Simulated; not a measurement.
# Pt3Ce3Mg3, PBE: a self-consistent calculation at fixed positions

Program: an electronic-structure code (development build), plane waves with its own PAW datasets. The cell matches entry 1534567 of the Crystallography Open Database, at 1.037 times its volume per atom.

## Input

Lengths are in Å, energies in eV and positions fractional. Keys for the starting density, mixing and convergence are left out.

```yaml
crystal:
  lattice:
    - [7.642862, 0.0, 0.0]
    - [-3.821431, 6.618918, 0.0]
    - [0.0, 0.0, 4.188987]
  atoms:
    - { symbol: Pt, position: [0.0, 0.0, 0.0] }
    - { symbol: Ce, position: [0.41444, 0.0, 0.0] }
    - { symbol: Ce, position: [0.58556, 0.58556, 0.0] }
    - { symbol: Ce, position: [0.0, 0.41444, 0.0] }
    - { symbol: Mg, position: [0.7612, 0.0, 0.5] }
    - { symbol: Mg, position: [0.2388, 0.2388, 0.5] }
    - { symbol: Mg, position: [1.0, 0.7612, 0.5] }
    - { symbol: Pt, position: [0.6667, 0.3333, 0.5] }
    - { symbol: Pt, position: [0.3333, 0.6667, 0.5] }
kpoints:
  mp_grid: { grid: [3, 3, 4], shift: [0.0, 0.0, 0.5] }
magnetization:
  spin_polarized: false
scf:
  occupations: { method: fermi_dirac }
  lower_state_search: "off"
hamiltonian:
  pseudopotentials: { kind: paw }
  xc: pbe
basis:
  ecutwfc: 420
```

## Result

- Free energy: -63074.8639 eV per cell, -7008.3182 eV per atom (its zero depends on the PAW datasets)
- Energy extrapolated to zero smearing: -63074.4878 eV per cell
- Valence electrons: 120
- k-points at the start of the run: 8
- Spin: not polarised

Electrons near each atom are the smooth valence density's integral over a sphere (radii in Å: Pt 1.40, Ce 1.40, Mg 1.40). The spheres may overlap, only waves up to 11 Å⁻¹ are summed, and the values aren't ionic charges.

| Atom | Electrons |
|---|---|
| Pt 1 | 16.98 |
| Ce 2 | 9.29 |
| Ce 3 | 9.29 |
| Ce 4 | 9.29 |
| Mg 5 | 9.04 |
| Mg 6 | 9.04 |
| Mg 7 | 9.04 |
| Pt 8 | 16.94 |
| Pt 9 | 16.94 |

Long-wave Fourier components of the smooth valence density, as its integral over the cell times exp(-iG·r), in electrons:

| h k l | d, Å | Re | Im |
|---|---|---|---|
| 1 0 0 | 6.619 | 3.51 | 0.00 |
| 0 1 0 | 6.619 | 3.51 | 0.00 |
| 1 -1 0 | 6.619 | 3.50 | 0.00 |
| 0 0 1 | 4.189 | -17.0 | 0.00 |
| 1 1 0 | 3.821 | 24.7 | 2.40 |
| 2 -1 0 | 3.821 | 24.7 | -2.40 |
| 1 -2 0 | 3.821 | 24.7 | 2.40 |
| 1 0 1 | 3.540 | 12.1 | 0.00 |
| 1 0 -1 | 3.540 | 12.1 | 0.00 |
| 0 1 1 | 3.540 | 12.1 | 0.00 |
| 0 1 -1 | 3.540 | 12.1 | 0.00 |
| 1 -1 1 | 3.540 | 12.1 | 0.00 |
| 1 -1 -1 | 3.540 | 12.1 | 0.00 |
| 2 0 0 | 3.309 | 3.13 | 0.00 |

This state isn't known to be the ground state.
